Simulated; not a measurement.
# O4Ag2Ga2, a composed functional: a self-consistent calculation at fixed positions

Program: an electronic-structure code (development build), plane waves with its own PAW datasets. The cell is a slab in vacuum. It was generated, and needn't be a real material.

## Input

Lengths are in Å, energies in eV and positions fractional. Keys for the starting density, mixing and convergence are left out.

```yaml
crystal:
  lattice:
    - [11.99778, 0.0, 0.0]
    - [-0.031889, -2.912725, 0.0]
    - [0.0, 0.0, 18.69276187]
  atoms:
    - { symbol: O, position: [0.07852, 0.232425, 0.54527854] }
    - { symbol: O, position: [0.574143, 0.253388, 0.455863] }
    - { symbol: O, position: [0.419707, 0.268854, 0.54200482] }
    - { symbol: O, position: [0.919796, 0.245878, 0.45472146] }
    - { symbol: Ag, position: [0.25084, 0.247745, 0.54467855] }
    - { symbol: Ag, position: [0.75166, 0.268409, 0.45557911] }
    - { symbol: Ga, position: [0.995054, 0.797163, 0.50085168] }
    - { symbol: Ga, position: [0.494456, 0.744381, 0.50213457] }
kpoints:
  mp_grid: { grid: [2, 6, 1], shift: [0.5, 0.0, 0.0] }
magnetization:
  spin_polarized: false
scf:
  occupations: { method: fermi_dirac }
  lower_state_search: "off"
hamiltonian:
  pseudopotentials: { kind: paw }
  xc: { exchange: pbe, correlation: lda }
efield:
  axis: 3
  dipole_correction: true
basis:
  ecutwfc: 420
```

## Result

- Free energy: -25221.6935 eV per cell, -3152.7117 eV per atom (its zero depends on the PAW datasets)
- Energy extrapolated to zero smearing: -25221.6900 eV per cell
- Valence electrons: 88
- k-points at the start of the run: 6
- Spin: not polarised

Electrons near each atom are the smooth valence density's integral over a sphere (radii in Å: O 0.95, Ag 1.40, Ga 1.40). The spheres may overlap, only waves up to 11 Å⁻¹ are summed, and the values aren't ionic charges.

| Atom | Electrons |
|---|---|
| O 1 | 5.70 |
| O 2 | 5.67 |
| O 3 | 5.76 |
| O 4 | 5.72 |
| Ag 5 | 18.15 |
| Ag 6 | 18.12 |
| Ga 7 | 12.82 |
| Ga 8 | 12.86 |

Long-wave Fourier components of the smooth valence density, as the integral over the cell of the density times exp(-iG·r), in electrons:

| h k l | d, Å | Re | Im |
|---|---|---|---|
| 0 0 1 | 18.693 | -84.6 | 0.18 |
| 1 0 0 | 11.997 | 0.02 | -0.20 |
| 1 0 1 | 10.097 | 13.2 | 0.14 |
| 1 0 -1 | 10.097 | -13.2 | 0.24 |
| 0 0 2 | 9.346 | 75.1 | -0.36 |
| 1 0 2 | 7.373 | -24.7 | -0.05 |
| 1 0 -2 | 7.373 | 24.4 | -0.29 |
| 0 0 3 | 6.231 | -61.1 | 0.54 |
| 2 0 0 | 5.998 | 1.64 | 2.30 |
| 2 0 1 | 5.712 | -2.25 | -2.20 |
| 2 0 -1 | 5.712 | -2.67 | -2.32 |
| 1 0 3 | 5.530 | 33.0 | -0.06 |
| 1 0 -3 | 5.530 | -32.4 | 0.35 |
| 2 0 2 | 5.048 | 4.39 | 2.01 |

This state isn't known to be the ground state.
